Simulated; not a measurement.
# O7Cr4Te, r2SCAN: a self-consistent calculation at fixed positions

Program: an electronic-structure code (development build), plane waves with its own PAW datasets. The cell is a known structure type with other elements put in, at an estimated volume. It was generated, and needn't be a real material.

## Input

Lengths are in Å, energies in eV and positions fractional. Keys for the starting density, mixing and convergence are left out.

```yaml
crystal:
  lattice:
    - [0.0, 3.973717, 3.973717]
    - [3.973717, 0.0, 3.973717]
    - [3.973717, 3.973717, 0.0]
  atoms:
    - { symbol: O, position: [0.75, 0.75, 0.75] }
    - { symbol: O, position: [0.7468, 0.2532, 0.2532] }
    - { symbol: O, position: [0.7468, 0.2532, 0.7468] }
    - { symbol: O, position: [0.2532, 0.7468, 0.7468] }
    - { symbol: O, position: [0.2532, 0.7468, 0.2532] }
    - { symbol: O, position: [0.7468, 0.7468, 0.2532] }
    - { symbol: O, position: [0.2532, 0.2532, 0.7468] }
    - { symbol: Cr, position: [0.627, 0.627, 0.627] }
    - { symbol: Cr, position: [0.119, 0.627, 0.627] }
    - { symbol: Cr, position: [0.627, 0.627, 0.119] }
    - { symbol: Cr, position: [0.627, 0.119, 0.627] }
    - { symbol: Te, position: [0.0, 0.0, 0.0] }
kpoints:
  mp_grid: { grid: [4, 4, 4], shift: [0.0, 0.0, 0.0] }
magnetization:
  spin_polarized: false
scf:
  occupations: { method: fermi_dirac }
  lower_state_search: "off"
hamiltonian:
  pseudopotentials: { kind: paw }
  xc: r2scan
basis:
  ecutwfc: 500
```

## Result

- Free energy: -24493.5707 eV per cell, -2041.1309 eV per atom (its zero depends on the PAW datasets)
- Energy extrapolated to zero smearing: -24493.3863 eV per cell
- Valence electrons: 114
- k-points at the start of the run: 8
- Spin: not polarised

Electrons near each atom are the smooth valence density's integral over a sphere (radii in Å: O 0.95, Cr 1.40, Te 1.40). The spheres may overlap, only waves up to 11 Å⁻¹ are summed, and the values aren't ionic charges.

| Atom | Electrons |
|---|---|
| O 1 | 6.34 |
| O 2 | 6.00 |
| O 3 | 6.00 |
| O 4 | 6.00 |
| O 5 | 6.00 |
| O 6 | 6.00 |
| O 7 | 6.00 |
| Cr 8 | 16.38 |
| Cr 9 | 16.38 |
| Cr 10 | 16.38 |
| Cr 11 | 16.38 |
| Te 12 | 14.84 |

Long-wave Fourier components of the smooth valence density, as its integral over the cell times exp(-iG·r), in electrons:

| h k l | d, Å | Re | Im |
|---|---|---|---|
| 0 0 1 | 4.588 | -4.24 | 22.2 |
| 0 1 0 | 4.588 | -4.24 | 22.2 |
| 1 0 0 | 4.588 | -4.24 | 22.2 |
| 1 1 1 | 4.588 | -4.24 | -22.2 |
| 0 1 1 | 3.974 | 15.3 | 0.00 |
| 1 0 1 | 3.974 | 15.3 | 0.00 |
| 1 1 0 | 3.974 | 15.3 | 0.00 |
| 1 1 2 | 2.810 | 4.59 | 0.00 |
| 1 2 1 | 2.810 | 4.59 | 0.00 |
| 1 -1 0 | 2.810 | 4.59 | 0.00 |
| 2 1 1 | 2.810 | 4.59 | 0.00 |
| 0 1 -1 | 2.810 | 4.59 | 0.00 |
| 1 0 -1 | 2.810 | 4.59 | 0.00 |
| 0 2 1 | 2.396 | 19.0 | 7.29 |

This state isn't known to be the ground state.
